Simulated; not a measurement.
# S2Lu2Sn2Sc, a composed functional: a self-consistent calculation at fixed positions

Program: an electronic-structure code (development build), plane waves with its own PAW datasets. The cell is a crystal's, with a point defect. It was generated, and needn't be a real material.

## Input

Lengths are in Å, energies in eV and positions fractional. Keys for the starting density, mixing and convergence are left out.

```yaml
crystal:
  lattice:
    - [4.61439, 0.035873, -0.087874]
    - [-2.276128, 3.925295, 0.054525]
    - [-2.478346, 1.321727, 9.417143]
  atoms:
    - { symbol: S, position: [0.393942, 0.61982, 0.16588] }
    - { symbol: S, position: [0.595888, 0.404031, 0.823563] }
    - { symbol: Lu, position: [0.501824, 0.502686, 0.500487] }
    - { symbol: Sn, position: [0.163586, 0.829668, 0.50266] }
    - { symbol: Sn, position: [0.830292, 0.181313, 0.496346] }
    - { symbol: Lu, position: [0.975971, 0.976596, 0.998302] }
    - { symbol: Sc, position: [0.303041, 0.711936, 0.779155] }
kpoints:
  mp_grid: { grid: [3, 3, 1], shift: [0, 0, 0] }
magnetization:
  spin_polarized: false
scf:
  occupations: { method: fermi_dirac }
hamiltonian:
  pseudopotentials: { kind: paw }
  xc:
    exchange: pbe
    correlation: pbe
    exx: { coeff: 0.259, omega: 0.131 }
basis:
  ecutwfc: 420
```

## Result

The hybrid ran on the mesh above. Its free energy and density were then corrected to a 5×5×2 mesh, by adding the change that a PBE run showed between the two meshes.

- Free energy: -45461.6046 eV per cell, -6494.5149 eV per atom (its zero depends on the PAW datasets)
- Valence electrons: 101
- k-points at the start of the run: 5
- Spin: not polarised

Electrons near each atom are the smooth valence density's integral over a sphere (radii in Å: S 1.32, Lu 1.40, Sn 1.40, Sc 1.40). The spheres may overlap, only waves up to 11 Å⁻¹ are summed, and the values aren't ionic charges.

| Atom | Electrons |
|---|---|
| S 1 | 5.17 |
| S 2 | 5.43 |
| Lu 3 | 23.50 |
| Sn 4 | 13.00 |
| Sn 5 | 12.82 |
| Lu 6 | 22.57 |
| Sc 7 | 9.75 |

Long-wave Fourier components of the smooth valence density, as its integral over the cell times exp(-iG·r), in electrons:

| h k l | d, Å | Re | Im |
|---|---|---|---|
| 0 0 1 | 9.364 | -19.2 | 10.4 |
| 0 0 2 | 4.682 | 50.8 | 2.93 |
| 1 0 0 | 3.951 | 0.94 | -4.11 |
| 1 -1 -1 | 3.934 | 7.95 | 6.98 |
| 0 1 0 | 3.901 | 0.87 | 10.8 |
| 1 0 -1 | 3.886 | 22.0 | 3.50 |
| 0 1 1 | 3.802 | 23.0 | 2.46 |
| 1 -1 0 | 3.771 | 23.3 | 3.95 |
| 1 -1 -2 | 3.499 | 28.3 | -2.48 |
| 1 0 1 | 3.437 | 28.0 | -1.26 |
| 0 1 -1 | 3.430 | 29.2 | 6.03 |
| 1 0 -2 | 3.311 | 14.8 | 9.06 |
| 0 1 2 | 3.236 | 12.8 | -3.40 |
| 1 -1 1 | 3.180 | 10.5 | -3.05 |

This state isn't known to be the ground state.
